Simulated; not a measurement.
# AgTi, r2SCAN: a self-consistent calculation at fixed positions

Program: an electronic-structure code (development build), plane waves with its own PAW datasets. The cell is strained, with displaced atoms. It was generated, and needn't be a real material.

## Input

Lengths are in Å, energies in eV and positions fractional. Keys for the starting density, mixing and convergence are left out.

```yaml
crystal:
  lattice:
    - [3.017032, 0.011787, 0.033883]
    - [0.011787, 3.005708, 0.001548]
    - [0.047602, 0.002175, 4.206649]
  atoms:
    - { symbol: Ag, position: [0.960297, 0.977035, 0.001723] }
    - { symbol: Ti, position: [0.528195, 0.484109, 0.505174] }
kpoints:
  mp_grid: { grid: [6, 6, 4], shift: [0.5, 0.0, 0.0] }
magnetization:
  spin_polarized: false
scf:
  occupations: { method: fermi_dirac }
  lower_state_search: "off"
hamiltonian:
  pseudopotentials: { kind: paw }
  xc: r2scan
basis:
  ecutwfc: 500
```

## Result

- Free energy: -10107.8843 eV per cell, -5053.9421 eV per atom (its zero depends on the PAW datasets)
- Energy extrapolated to zero smearing: -10107.8376 eV per cell
- Valence electrons: 31
- k-points at the start of the run: 72
- Spin: not polarised

Electrons near each atom are the smooth valence density's integral over a sphere (radii in Å: Ag 1.40, Ti 1.40). The spheres may overlap, only waves up to 11 Å⁻¹ are summed, and the values aren't ionic charges.

| Atom | Electrons |
|---|---|
| Ag 1 | 18.15 |
| Ti 2 | 10.59 |

Long-wave Fourier components of the smooth valence density, as its integral over the cell times exp(-iG·r), in electrons:

| h k l | d, Å | Re | Im |
|---|---|---|---|
| 0 0 1 | 4.206 | 6.23 | 0.13 |
| 1 0 0 | 3.016 | 5.24 | 4.42 |
| 0 1 0 | 3.006 | 5.41 | 1.11 |
| 1 0 1 | 2.478 | 16.3 | 1.26 |
| 0 1 1 | 2.446 | 16.4 | 1.81 |
| 0 1 -1 | 2.444 | 16.4 | 2.42 |
| 1 0 -1 | 2.425 | 16.0 | 1.83 |
| 1 1 0 | 2.138 | 13.5 | 3.08 |
| 1 -1 0 | 2.121 | 13.9 | -0.45 |
| 0 0 2 | 2.103 | 14.1 | -0.53 |
| 1 1 1 | 1.918 | 2.71 | 3.42 |
| 1 -1 1 | 1.905 | 3.39 | 2.11 |
| 1 1 -1 | 1.893 | 2.56 | 3.22 |
| 1 -1 -1 | 1.882 | 3.22 | 1.96 |

This state isn't known to be the ground state.
